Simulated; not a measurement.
# Ta4Te4Se4Ga, PBE: a self-consistent calculation at fixed positions

Program: an electronic-structure code (development build), plane waves with its own PAW datasets. The cell is disordered. It was generated, and needn't be a real material.

## Input

Lengths are in Å, energies in eV and positions fractional. Keys for the starting density, mixing and convergence are left out.

```yaml
crystal:
  lattice:
    - [6.00723, 0.72958, -0.402071]
    - [-1.529373, 7.478685, -0.645621]
    - [-0.151287, 0.654874, 7.819889]
  atoms:
    - { symbol: Ta, position: [0.756121, 0.998208, 0.32934] }
    - { symbol: Ta, position: [0.444107, 0.612356, 0.238711] }
    - { symbol: Ta, position: [0.998124, 0.598241, 0.947259] }
    - { symbol: Ta, position: [0.2594, 0.797423, 0.605312] }
    - { symbol: Te, position: [0.825949, 0.039427, 0.737266] }
    - { symbol: Te, position: [0.323462, 0.27152, 0.46473] }
    - { symbol: Te, position: [0.745561, 0.669026, 0.586639] }
    - { symbol: Te, position: [0.919327, 0.444528, 0.322017] }
    - { symbol: Se, position: [0.48745, 0.529379, 0.856443] }
    - { symbol: Se, position: [0.99907, 0.208001, 0.051689] }
    - { symbol: Se, position: [0.520743, 0.253509, 0.082853] }
    - { symbol: Se, position: [0.242325, 0.9724, 0.238258] }
    - { symbol: Ga, position: [0.502209, 0.908815, 0.9698] }
kpoints:
  mp_grid: { grid: [3, 3, 3], shift: [0.5, 0.5, 0.5] }
magnetization:
  spin_polarized: false
scf:
  occupations: { method: fermi_dirac }
  lower_state_search: "off"
hamiltonian:
  pseudopotentials: { kind: paw }
  xc: pbe
basis:
  ecutwfc: 420
```

## Result

- Free energy: -93296.9293 eV per cell, -7176.6869 eV per atom (its zero depends on the PAW datasets)
- Energy extrapolated to zero smearing: -93296.6789 eV per cell
- Valence electrons: 193
- k-points at the start of the run: 14
- Spin: not polarised

Electrons near each atom are the smooth valence density's integral over a sphere (radii in Å: Ta 1.40, Te 1.40, Se 1.40, Ga 1.40). The spheres may overlap, only waves up to 11 Å⁻¹ are summed, and the values aren't ionic charges.

| Atom | Electrons |
|---|---|
| Ta 1 | 10.67 |
| Ta 2 | 10.70 |
| Ta 3 | 10.63 |
| Ta 4 | 10.65 |
| Te 5 | 13.95 |
| Te 6 | 13.96 |
| Te 7 | 14.02 |
| Te 8 | 13.96 |
| Se 9 | 14.84 |
| Se 10 | 14.84 |
| Se 11 | 14.84 |
| Se 12 | 14.85 |
| Ga 13 | 11.77 |

Long-wave Fourier components of the smooth valence density, as its integral over the cell times exp(-iG·r), in electrons:

| h k l | d, Å | Re | Im |
|---|---|---|---|
| 0 0 1 | 7.827 | 12.4 | -18.1 |
| 0 1 0 | 7.639 | 1.92 | -2.52 |
| 1 0 0 | 6.031 | -13.0 | 3.28 |
| 0 1 -1 | 5.479 | 24.0 | -8.92 |
| 0 1 1 | 5.455 | -21.7 | -18.3 |
| 1 0 -1 | 4.961 | 6.77 | 2.11 |
| 1 -1 0 | 4.916 | 5.87 | 6.41 |
| 1 0 1 | 4.612 | -23.9 | -3.07 |
| 1 1 0 | 4.570 | 1.87 | -10.9 |
| 1 -1 -1 | 4.277 | -2.44 | -4.33 |
| 1 -1 1 | 4.057 | -25.4 | 21.9 |
| 1 1 -1 | 4.053 | 27.5 | -12.8 |
| 0 0 2 | 3.913 | 3.55 | 0.56 |
| 1 1 1 | 3.848 | -2.68 | 5.79 |

This state isn't known to be the ground state.
